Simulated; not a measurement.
# S6PTl2, PBE with spin-orbit coupling: a self-consistent calculation at fixed positions

Program: an electronic-structure code (development build), plane waves with its own PAW datasets. The cell is a crystal's, with a point defect. It was generated, and needn't be a real material.

## Input

Lengths are in Å, energies in eV and positions fractional. Keys for the starting density, mixing and convergence are left out.

```yaml
crystal:
  lattice:
    - [0.114765, 6.835267, -0.120179]
    - [3.774999, -3.430226, 4.711827]
    - [3.838009, 3.562309, -4.666309]
  atoms:
    - { symbol: S, position: [0.490428, 0.3135, 0.312411] }
    - { symbol: S, position: [0.516496, 0.695105, 0.688366] }
    - { symbol: P, position: [0.351402, 0.342129, 0.669315] }
    - { symbol: Tl, position: [0.981421, 0.764288, 0.762333] }
    - { symbol: Tl, position: [0.99106, 0.261985, 0.249905] }
    - { symbol: S, position: [0.449431, 0.230031, 0.784719] }
    - { symbol: S, position: [0.966985, 0.23217, 0.773636] }
    - { symbol: S, position: [0.546149, 0.780417, 0.221677] }
    - { symbol: S, position: [0.019103, 0.77664, 0.246003] }
kpoints:
  mp_grid: { grid: [4, 3, 3], shift: [0.5, 0.5, 0.5] }
magnetization:
  noncollinear: true
  spin_orbit: true
scf:
  occupations: { method: fermi_dirac }
hamiltonian:
  pseudopotentials: { kind: paw_fr }
  xc: pbe
basis:
  ecutwfc: 420
```

## Result

- Free energy: -29124.6563 eV per cell, -3236.0729 eV per atom (its zero depends on the PAW datasets)
- Energy extrapolated to zero smearing: -29124.4868 eV per cell
- Valence electrons: 67
- k-points at the start of the run: 18
- Spin: spinor wavefunctions, with every site's spin moment under 0.01 μB

Electrons near each atom are the smooth valence density's integral over a sphere (radii in Å: S 1.32, P 1.39, Tl 1.40). The spheres may overlap, only waves up to 11 Å⁻¹ are summed, and the values aren't ionic charges.

| Atom | Electrons |
|---|---|
| S 1 | 5.14 |
| S 2 | 5.15 |
| P 3 | 5.79 |
| Tl 4 | 11.12 |
| Tl 5 | 11.12 |
| S 6 | 5.64 |
| S 7 | 5.24 |
| S 8 | 4.84 |
| S 9 | 4.80 |

Long-wave Fourier components of the smooth valence density, as its integral over the cell times exp(-iG·r), in electrons:

| h k l | d, Å | Re | Im |
|---|---|---|---|
| 0 1 0 | 5.913 | -2.52 | -3.11 |
| 0 0 1 | 5.842 | -1.89 | 3.10 |
| 1 -1 1 | 5.589 | 9.91 | 6.14 |
| 1 0 0 | 5.405 | 9.68 | -0.58 |
| 1 0 1 | 5.172 | 6.57 | -0.43 |
| 1 -1 0 | 4.998 | 8.99 | 0.05 |
| 0 1 -1 | 4.627 | 9.94 | 1.56 |
| 0 1 1 | 3.805 | -5.44 | 1.02 |
| 1 -1 2 | 3.479 | 2.00 | -1.55 |
| 1 -2 1 | 3.454 | 1.63 | -1.66 |
| 1 1 0 | 3.418 | -0.24 | 1.93 |
| 2 -1 1 | 3.415 | 10.8 | 2.17 |
| 1 0 -1 | 3.340 | 1.48 | 2.03 |
| 1 0 2 | 3.176 | -10.9 | 1.85 |

A later search on this cell and these settings reached a state 3.7 meV per atom lower, so the state above isn't the ground state.
